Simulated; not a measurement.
# Cu10Cd5, PBE: a self-consistent calculation at fixed positions

Program: an electronic-structure code (development build), plane waves with its own PAW datasets. The cell is a known structure type with other elements put in, at an estimated volume. It was generated, and needn't be a real material.

## Input

Lengths are in Å, energies in eV and positions fractional. Keys for the starting density, mixing and convergence are left out.

```yaml
crystal:
  lattice:
    - [3.202376, 0.0, 0.0]
    - [-1.601188, 2.77334, 0.0]
    - [-1.601188, 0.924444, 25.812862]
  atoms:
    - { symbol: Cu, position: [0.34997, 0.65003, 0.05001] }
    - { symbol: Cu, position: [0.65003, 0.34997, 0.94999] }
    - { symbol: Cd, position: [0.0, 0.0, 0.0] }
    - { symbol: Cu, position: [0.08333, 0.91667, 0.24999] }
    - { symbol: Cu, position: [0.91667, 0.08333, 0.75001] }
    - { symbol: Cu, position: [0.78337, 0.21663, 0.35001] }
    - { symbol: Cu, position: [0.21663, 0.78337, 0.64999] }
    - { symbol: Cd, position: [0.46663, 0.53337, 0.39999] }
    - { symbol: Cd, position: [0.53337, 0.46663, 0.60001] }
    - { symbol: Cu, position: [0.15, 0.85, 0.45] }
    - { symbol: Cu, position: [0.85, 0.15, 0.55] }
    - { symbol: Cu, position: [0.7167, 0.2833, 0.15] }
    - { symbol: Cu, position: [0.2833, 0.7167, 0.85] }
    - { symbol: Cd, position: [0.39997, 0.60003, 0.20001] }
    - { symbol: Cd, position: [0.60003, 0.39997, 0.79999] }
kpoints:
  mp_grid: { grid: [6, 6, 1], shift: [0.5, 0.5, 0.0] }
magnetization:
  spin_polarized: false
scf:
  occupations: { method: fermi_dirac }
  lower_state_search: "off"
hamiltonian:
  pseudopotentials: { kind: paw }
  xc: pbe
basis:
  ecutwfc: 420
```

## Result

- Free energy: -107502.2984 eV per cell, -7166.8199 eV per atom (its zero depends on the PAW datasets)
- Energy extrapolated to zero smearing: -107502.2437 eV per cell
- Valence electrons: 290
- k-points at the start of the run: 12
- Spin: not polarised

Electrons near each atom are the smooth valence density's integral over a sphere (radii in Å: Cu 1.40, Cd 1.40). The spheres may overlap, only waves up to 11 Å⁻¹ are summed, and the values aren't ionic charges.

| Atom | Electrons |
|---|---|
| Cu 1 | 18.98 |
| Cu 2 | 18.98 |
| Cd 3 | 19.64 |
| Cu 4 | 18.97 |
| Cu 5 | 18.97 |
| Cu 6 | 18.98 |
| Cu 7 | 18.98 |
| Cd 8 | 19.65 |
| Cd 9 | 19.65 |
| Cu 10 | 18.96 |
| Cu 11 | 18.96 |
| Cu 12 | 18.97 |
| Cu 13 | 18.97 |
| Cd 14 | 19.63 |
| Cd 15 | 19.63 |

Long-wave Fourier components of the smooth valence density, as the integral over the cell of the density times exp(-iG·r), in electrons:

| h k l | d, Å | Re | Im |
|---|---|---|---|
| 0 0 5 | 5.163 | 86.1 | 0.00 |
| 0 0 7 | 3.688 | -0.04 | 0.00 |
| 0 0 8 | 3.227 | 0.03 | 0.00 |
| 0 1 0 | 2.772 | -8.33 | 0.00 |
| 1 0 0 | 2.772 | -8.33 | 0.00 |
| 1 -1 -1 | 2.772 | -8.38 | 0.00 |
| 0 1 1 | 2.766 | -10.8 | 0.00 |
| 1 0 -1 | 2.766 | -10.8 | 0.00 |
| 1 -1 0 | 2.766 | -10.8 | 0.00 |
| 1 0 1 | 2.745 | -12.6 | 0.00 |
| 0 1 -1 | 2.745 | -12.6 | 0.00 |
| 1 -1 -2 | 2.745 | -12.6 | 0.00 |
| 0 1 2 | 2.730 | 0.97 | 0.00 |
| 1 0 -2 | 2.730 | 0.97 | 0.00 |

This state isn't known to be the ground state.
